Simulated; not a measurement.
# PbAg2I4, a composed functional: a self-consistent calculation at fixed positions

Program: an electronic-structure code (development build), plane waves with its own PAW datasets. The cell is a known structure type with other elements put in, at an estimated volume. It was generated, and needn't be a real material.

## Input

Lengths are in Å, energies in eV and positions fractional. Keys for the starting density, mixing and convergence are left out.

```yaml
crystal:
  lattice:
    - [6.316897, 0.0, 0.0]
    - [0.0, 6.316897, 0.0]
    - [0.0, 0.0, 6.316897]
  atoms:
    - { symbol: Pb, position: [0.0, 0.0, 0.0] }
    - { symbol: Ag, position: [0.0, 0.5, 0.5] }
    - { symbol: Ag, position: [0.5, 0.0, 0.5] }
    - { symbol: I, position: [0.27, 0.27, 0.225] }
    - { symbol: I, position: [0.27, 0.73, 0.775] }
    - { symbol: I, position: [0.73, 0.73, 0.225] }
    - { symbol: I, position: [0.73, 0.27, 0.775] }
kpoints:
  mp_grid: { grid: [3, 3, 3], shift: [0.0, 0.0, 0.0] }
magnetization:
  spin_polarized: false
scf:
  occupations: { method: fermi_dirac }
  lower_state_search: "off"
hamiltonian:
  pseudopotentials: { kind: paw }
  xc: { exchange: r2scan, correlation: pbe }
basis:
  ecutwfc: 500
```

## Result

- Free energy: -57238.2490 eV per cell, -8176.8927 eV per atom (its zero depends on the PAW datasets)
- Energy extrapolated to zero smearing: -57238.2490 eV per cell
- Valence electrons: 120
- k-points at the start of the run: 6
- Spin: not polarised

Electrons near each atom are the smooth valence density's integral over a sphere (radii in Å: Pb 1.40, Ag 1.40, I 1.40). The spheres may overlap, only waves up to 11 Å⁻¹ are summed, and the values aren't ionic charges.

| Atom | Electrons |
|---|---|
| Pb 1 | 12.11 |
| Ag 2 | 17.98 |
| Ag 3 | 17.98 |
| I 4 | 15.17 |
| I 5 | 15.17 |
| I 6 | 15.17 |
| I 7 | 15.17 |

Long-wave Fourier components of the smooth valence density, as its integral over the cell times exp(-iG·r), in electrons:

| h k l | d, Å | Re | Im |
|---|---|---|---|
| 0 0 1 | 6.317 | -13.2 | 0.00 |
| 0 1 0 | 6.317 | 4.24 | 0.00 |
| 1 0 0 | 6.317 | 4.24 | 0.00 |
| 0 1 1 | 4.467 | 9.05 | 0.00 |
| 0 1 -1 | 4.467 | 9.05 | 0.00 |
| 1 0 1 | 4.467 | 9.05 | 0.00 |
| 1 0 -1 | 4.467 | 9.05 | 0.00 |
| 1 1 0 | 4.467 | -20.2 | 0.00 |
| 1 -1 0 | 4.467 | -20.2 | 0.00 |
| 1 1 1 | 3.647 | 37.5 | 45.7 |
| 1 1 -1 | 3.647 | 37.5 | -45.7 |
| 1 -1 1 | 3.647 | 37.5 | -45.7 |
| 1 -1 -1 | 3.647 | 37.5 | 45.7 |
| 0 0 2 | 3.158 | -5.99 | 0.00 |

This state isn't known to be the ground state.
